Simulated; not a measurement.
# NaScTe2, PBE: a self-consistent calculation at fixed positions

Program: an electronic-structure code (development build), plane waves with its own PAW datasets. The cell is strained, with displaced atoms. It was generated, and needn't be a real material.

## Input

Lengths are in Å, energies in eV and positions fractional. Keys for the starting density, mixing and convergence are left out.

```yaml
crystal:
  lattice:
    - [4.353424, 0.002769, 0.003281]
    - [-2.174314, 3.779095, 0.001495]
    - [-2.170076, 1.265217, 7.702548]
  atoms:
    - { symbol: Na, position: [0.067262, 0.120738, 0.991881] }
    - { symbol: Sc, position: [0.460775, 0.465867, 0.489498] }
    - { symbol: Te, position: [0.32607, 0.789815, 0.727899] }
    - { symbol: Te, position: [0.795168, 0.22366, 0.259011] }
kpoints:
  mp_grid: { grid: [5, 5, 3], shift: [0.0, 0.0, 0.0] }
magnetization:
  spin_polarized: false
scf:
  occupations: { method: fermi_dirac, width: 0.0831 }
  lower_state_search: "off"
hamiltonian:
  pseudopotentials: { kind: paw }
  xc: pbe
basis:
  ecutwfc: 420
```

## Result

- Free energy: -17586.4901 eV per cell, -4396.6225 eV per atom (its zero depends on the PAW datasets)
- Energy extrapolated to zero smearing: -17586.4899 eV per cell
- Valence electrons: 52
- k-points at the start of the run: 38
- Spin: not polarised

Electrons near each atom are the smooth valence density's integral over a sphere (radii in Å: Na 1.40, Sc 1.40, Te 1.40). The spheres may overlap, only waves up to 11 Å⁻¹ are summed, and the values aren't ionic charges.

| Atom | Electrons |
|---|---|
| Na 1 | 8.24 |
| Sc 2 | 9.29 |
| Te 3 | 14.17 |
| Te 4 | 14.18 |

Long-wave Fourier components of the smooth valence density, as its integral over the cell times exp(-iG·r), in electrons:

| h k l | d, Å | Re | Im |
|---|---|---|---|
| 0 0 1 | 7.703 | -4.27 | -0.33 |
| 0 0 2 | 3.852 | -7.71 | -0.12 |
| 0 1 0 | 3.730 | 2.67 | -6.70 |
| 1 0 0 | 3.727 | -2.53 | -3.93 |
| 1 -1 -1 | 3.721 | -0.69 | 2.38 |
| 0 1 1 | 3.595 | -9.42 | -2.61 |
| 1 0 -1 | 3.586 | -6.12 | 6.83 |
| 1 -1 0 | 3.585 | -6.55 | 9.79 |
| 1 0 1 | 3.163 | 31.0 | -7.01 |
| 0 1 -1 | 3.161 | 29.7 | -5.51 |
| 1 -1 -2 | 3.157 | 30.9 | -7.06 |
| 0 1 2 | 2.929 | -0.74 | -6.15 |
| 1 -1 1 | 2.922 | 3.67 | 0.74 |
| 1 0 -2 | 2.921 | 4.35 | -6.43 |

This state isn't known to be the ground state.
